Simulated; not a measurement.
# Au2Sb2, a composed functional: a self-consistent calculation at fixed positions

Program: an electronic-structure code (development build), plane waves with its own PAW datasets. The system is an isolated atom, molecule or cluster in a periodic box.

## Input

Lengths are in Å, energies in eV and positions fractional. Keys for the starting density, mixing and convergence are left out.

```yaml
crystal:
  lattice:
    - [10.531329, 0.0, 0.0]
    - [0.0, 13.06626, 0.0]
    - [0.0, 0.0, 12.061819]
  atoms:
    - { symbol: Au, position: [0.560537132, 0.512616248, 0.500364048] }
    - { symbol: Sb, position: [0.528536323, 0.355513935, 0.357053643] }
    - { symbol: Sb, position: [0.591056702, 0.670394098, 0.642946357] }
    - { symbol: Au, position: [0.408943298, 0.329605902, 0.556209602] }
kpoints:
  mp_grid: { grid: [1, 1, 1], shift: [0.0, 0.0, 0.0] }
magnetization:
  spin_polarized: false
scf:
  occupations: { method: gaussian, width: 0.0993 }
  lower_state_search: "off"
hamiltonian:
  pseudopotentials: { kind: paw }
  xc: { exchange: { b88: 0.63, pbe: 0.37 }, correlation: pbe }
basis:
  ecutwfc: 420
```

## Result

- Free energy: -39339.9346 eV per cell, -9834.9836 eV per atom (its zero depends on the PAW datasets)
- Energy extrapolated to zero smearing: -39339.9056 eV per cell
- Valence electrons: 68
- k-points at the start of the run: 1
- Spin: not polarised

Electrons near each atom are the smooth valence density's integral over a sphere (radii in Å: Au 1.40, Sb 1.40). The spheres may overlap, only waves up to 11 Å⁻¹ are summed, and the values aren't ionic charges.

| Atom | Electrons |
|---|---|
| Au 1 | 17.72 |
| Sb 2 | 12.92 |
| Sb 3 | 12.86 |
| Au 4 | 17.66 |

Long-wave Fourier components of the smooth valence density, as its integral over the cell times exp(-iG·r), in electrons:

| h k l | d, Å | Re | Im |
|---|---|---|---|
| 0 1 0 | 13.066 | -43.1 | -13.4 |
| 0 0 1 | 12.062 | -53.7 | 6.35 |
| 1 0 0 | 10.531 | -58.1 | 7.14 |
| 0 1 1 | 8.863 | 22.9 | 11.1 |
| 0 1 -1 | 8.863 | 48.1 | 14.1 |
| 1 1 0 | 8.200 | 23.9 | 5.22 |
| 1 -1 0 | 8.200 | 50.8 | -19.3 |
| 1 0 1 | 7.933 | 45.2 | -7.29 |
| 1 0 -1 | 7.933 | 46.6 | -0.11 |
| 1 1 1 | 6.781 | -8.64 | -14.4 |
| 1 1 -1 | 6.781 | -31.1 | 3.08 |
| 1 -1 1 | 6.781 | -52.7 | 25.6 |
| 1 -1 -1 | 6.781 | -30.4 | 6.77 |
| 0 2 0 | 6.533 | -2.45 | 13.3 |

This state isn't known to be the ground state.
